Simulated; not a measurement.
# O4H6, PBE: a self-consistent calculation at fixed positions

Program: an electronic-structure code (development build), plane waves with its own PAW datasets. The cell is a known structure type with other elements put in, at an estimated volume. It was generated, and needn't be a real material.

## Input

Lengths are in Å, energies in eV and positions fractional. Keys for the starting density, mixing and convergence are left out.

```yaml
crystal:
  lattice:
    - [3.649171, 3.290518, 0.0]
    - [3.649171, -3.290518, 0.0]
    - [0.797122, 0.0, -4.080493]
  atoms:
    - { symbol: O, position: [0.0787, 0.0787, 0.9161] }
    - { symbol: O, position: [0.9213, 0.9213, 0.0839] }
    - { symbol: O, position: [0.2732, 0.2732, 0.719] }
    - { symbol: O, position: [0.7268, 0.7268, 0.281] }
    - { symbol: H, position: [0.27, 0.27, 0.4525] }
    - { symbol: H, position: [0.73, 0.73, 0.5475] }
    - { symbol: H, position: [0.4854, 0.217, 0.7719] }
    - { symbol: H, position: [0.783, 0.5146, 0.2281] }
    - { symbol: H, position: [0.5146, 0.783, 0.2281] }
    - { symbol: H, position: [0.217, 0.4854, 0.7719] }
kpoints:
  mp_grid: { grid: [4, 4, 5], shift: [0.0, 0.0, 0.0] }
magnetization:
  spin_polarized: false
scf:
  occupations: { method: fermi_dirac, width: 0.0261 }
  lower_state_search: "off"
hamiltonian:
  pseudopotentials: { kind: paw }
  xc: pbe
basis:
  ecutwfc: 420
```

## Result

- Free energy: -2344.4207 eV per cell, -234.4421 eV per atom (its zero depends on the PAW datasets)
- Energy extrapolated to zero smearing: -2344.4085 eV per cell
- Valence electrons: 30
- k-points at the start of the run: 27
- Spin: not polarised

Electrons near each atom are the smooth valence density's integral over a sphere (radii in Å: O 0.95, H 0.66). The spheres may overlap, only waves up to 11 Å⁻¹ are summed, and the values aren't ionic charges.

| Atom | Electrons |
|---|---|
| O 1 | 6.23 |
| O 2 | 6.23 |
| O 3 | 5.97 |
| O 4 | 5.97 |
| H 5 | 0.74 |
| H 6 | 0.74 |
| H 7 | 0.76 |
| H 8 | 0.76 |
| H 9 | 0.76 |
| H 10 | 0.76 |

Long-wave Fourier components of the smooth valence density, as its integral over the cell times exp(-iG·r), in electrons:

| h k l | d, Å | Re | Im |
|---|---|---|---|
| 0 1 0 | 4.846 | 6.55 | 0.00 |
| 1 0 0 | 4.846 | 6.55 | 0.00 |
| 0 0 1 | 4.080 | 5.93 | 0.00 |
| 1 1 0 | 3.582 | -5.42 | 0.00 |
| 0 1 1 | 3.342 | 19.3 | 0.00 |
| 1 0 1 | 3.342 | 19.3 | 0.00 |
| 1 -1 0 | 3.291 | 19.2 | 0.00 |
| 1 1 1 | 2.991 | 5.96 | 0.00 |
| 0 1 -1 | 2.939 | -4.24 | 0.00 |
| 1 0 -1 | 2.939 | -4.24 | 0.00 |
| 1 -1 1 | 2.561 | 4.20 | 0.00 |
| 1 -1 -1 | 2.561 | 4.20 | 0.00 |
| 1 1 -1 | 2.467 | 5.87 | 0.00 |
| 0 2 0 | 2.423 | -3.78 | 0.00 |

This state isn't known to be the ground state.
